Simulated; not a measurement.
# Lu2Cr2O8Se, PBE: a self-consistent calculation at fixed positions

Program: an electronic-structure code (development build), plane waves with its own PAW datasets. The cell is a crystal's, with a point defect. It was generated, and needn't be a real material.

## Input

Lengths are in Å, energies in eV and positions fractional. Keys for the starting density, mixing and convergence are left out.

```yaml
crystal:
  lattice:
    - [-3.754386, 3.788026, 3.476146]
    - [3.589273, -3.682266, 3.166813]
    - [3.817117, 3.744998, -3.35537]
  atoms:
    - { symbol: Lu, position: [0.957388, 0.956321, 0.944122] }
    - { symbol: Lu, position: [0.717181, 0.204726, 0.50041] }
    - { symbol: Cr, position: [0.456685, 0.475221, 0.970406] }
    - { symbol: Cr, position: [0.227624, 0.762064, 0.503283] }
    - { symbol: O, position: [0.478109, 0.3001, 0.175497] }
    - { symbol: O, position: [0.099767, 0.371145, 0.290038] }
    - { symbol: O, position: [0.086436, 0.347837, 0.796693] }
    - { symbol: O, position: [0.051792, 0.704935, 0.646831] }
    - { symbol: O, position: [0.210828, 0.91511, 0.321062] }
    - { symbol: O, position: [0.654096, 0.489936, 0.766997] }
    - { symbol: O, position: [0.598752, 0.963234, 0.698238] }
    - { symbol: O, position: [0.680363, 0.860565, 0.199928] }
    - { symbol: Se, position: [0.230567, 0.31151, 0.574647] }
kpoints:
  mp_grid: { grid: [4, 4, 4], shift: [0.0, 0.5, 0.5] }
magnetization:
  spin_polarized: false
scf:
  occupations: { method: fermi_dirac }
  lower_state_search: "off"
hamiltonian:
  pseudopotentials: { kind: paw }
  xc: pbe
basis:
  ecutwfc: 420
```

## Result

- Free energy: -46231.3720 eV per cell, -3556.2594 eV per atom (its zero depends on the PAW datasets)
- Energy extrapolated to zero smearing: -46231.1948 eV per cell
- Valence electrons: 142
- k-points at the start of the run: 32
- Spin: not polarised

Electrons near each atom are the smooth valence density's integral over a sphere (radii in Å: Lu 1.40, Cr 1.40, O 0.95, Se 1.40). The spheres may overlap, only waves up to 11 Å⁻¹ are summed, and the values aren't ionic charges.

| Atom | Electrons |
|---|---|
| Lu 1 | 22.64 |
| Lu 2 | 22.96 |
| Cr 3 | 14.21 |
| Cr 4 | 15.36 |
| O 5 | 5.53 |
| O 6 | 5.63 |
| O 7 | 5.72 |
| O 8 | 5.76 |
| O 9 | 5.70 |
| O 10 | 5.65 |
| O 11 | 5.64 |
| O 12 | 5.59 |
| Se 13 | 15.65 |

Long-wave Fourier components of the smooth valence density, as its integral over the cell times exp(-iG·r), in electrons:

| h k l | d, Å | Re | Im |
|---|---|---|---|
| 0 0 1 | 5.325 | -16.2 | 16.0 |
| 1 -1 0 | 5.230 | 10.3 | 7.70 |
| 1 0 -1 | 5.069 | 6.05 | 0.46 |
| 1 0 0 | 5.060 | 8.14 | -2.85 |
| 0 1 -1 | 4.899 | 1.25 | 21.6 |
| 0 1 0 | 4.819 | 8.31 | -17.6 |
| 1 -1 1 | 3.765 | 50.4 | 6.75 |
| 1 -1 -1 | 3.699 | 55.7 | -8.70 |
| 1 1 -1 | 3.317 | 10.2 | -1.42 |
| 2 -1 0 | 3.041 | 4.72 | -7.61 |
| 2 -1 -1 | 3.025 | -4.66 | 5.39 |
| 1 0 -2 | 3.025 | 8.14 | -12.1 |
| 1 0 1 | 3.019 | 1.31 | 13.8 |
| 0 1 -2 | 3.004 | 14.7 | -16.1 |

This state isn't known to be the ground state.
